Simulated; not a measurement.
# Cd6As4, PBE: a self-consistent calculation at fixed positions

Program: an electronic-structure code (development build), plane waves with its own PAW datasets. The cell is disordered. It was generated, and needn't be a real material.

## Input

Lengths are in Å, energies in eV and positions fractional. Keys for the starting density, mixing and convergence are left out.

```yaml
crystal:
  lattice:
    - [6.27991, -0.545478, -0.116679]
    - [0.67272, 5.471428, -0.203312]
    - [-0.203637, 0.177437, 5.178296]
  atoms:
    - { symbol: Cd, position: [0.532008, 0.198892, 0.024584] }
    - { symbol: Cd, position: [0.48462, 0.012453, 0.510804] }
    - { symbol: Cd, position: [0.175918, 0.913634, 0.120836] }
    - { symbol: Cd, position: [0.175963, 0.445027, 0.312953] }
    - { symbol: Cd, position: [0.366966, 0.608776, 0.771589] }
    - { symbol: Cd, position: [0.794762, 0.646386, 0.891724] }
    - { symbol: As, position: [0.826902, 0.255852, 0.455238] }
    - { symbol: As, position: [0.074486, 0.921251, 0.599872] }
    - { symbol: As, position: [0.783635, 0.696563, 0.390281] }
    - { symbol: As, position: [0.07696, 0.298282, 0.843664] }
kpoints:
  mp_grid: { grid: [3, 3, 4], shift: [0.0, 0.5, 0.5] }
magnetization:
  spin_polarized: false
scf:
  occupations: { method: fermi_dirac }
  lower_state_search: "off"
hamiltonian:
  pseudopotentials: { kind: paw }
  xc: pbe
basis:
  ecutwfc: 420
```

## Result

- Free energy: -68944.9499 eV per cell, -6894.4950 eV per atom (its zero depends on the PAW datasets)
- Energy extrapolated to zero smearing: -68944.8862 eV per cell
- Valence electrons: 180
- k-points at the start of the run: 18
- Spin: not polarised

Electrons near each atom are the smooth valence density's integral over a sphere (radii in Å: Cd 1.40, As 1.40). The spheres may overlap, only waves up to 11 Å⁻¹ are summed, and the values aren't ionic charges.

| Atom | Electrons |
|---|---|
| Cd 1 | 18.86 |
| Cd 2 | 19.00 |
| Cd 3 | 19.04 |
| Cd 4 | 18.99 |
| Cd 5 | 19.04 |
| Cd 6 | 18.97 |
| As 7 | 14.34 |
| As 8 | 14.49 |
| As 9 | 14.33 |
| As 10 | 14.44 |

Long-wave Fourier components of the smooth valence density, as its integral over the cell times exp(-iG·r), in electrons:

| h k l | d, Å | Re | Im |
|---|---|---|---|
| 1 0 0 | 6.289 | 6.50 | -13.6 |
| 0 1 0 | 5.513 | 0.09 | 3.08 |
| 0 0 1 | 5.176 | -4.11 | 5.14 |
| 1 1 0 | 4.221 | -13.1 | -0.84 |
| 1 0 -1 | 4.120 | -2.95 | -1.52 |
| 1 -1 0 | 4.074 | -8.09 | -12.5 |
| 1 0 1 | 3.883 | -7.16 | -13.5 |
| 0 1 -1 | 3.784 | -1.81 | 5.02 |
| 0 1 1 | 3.763 | -20.0 | -9.94 |
| 1 1 -1 | 3.345 | -7.62 | -7.42 |
| 1 -1 -1 | 3.257 | 22.9 | -30.1 |
| 1 1 1 | 3.202 | 14.0 | 12.9 |
| 1 -1 1 | 3.148 | 0.71 | -8.87 |
| 2 0 0 | 3.144 | -6.61 | -7.93 |

This state isn't known to be the ground state.
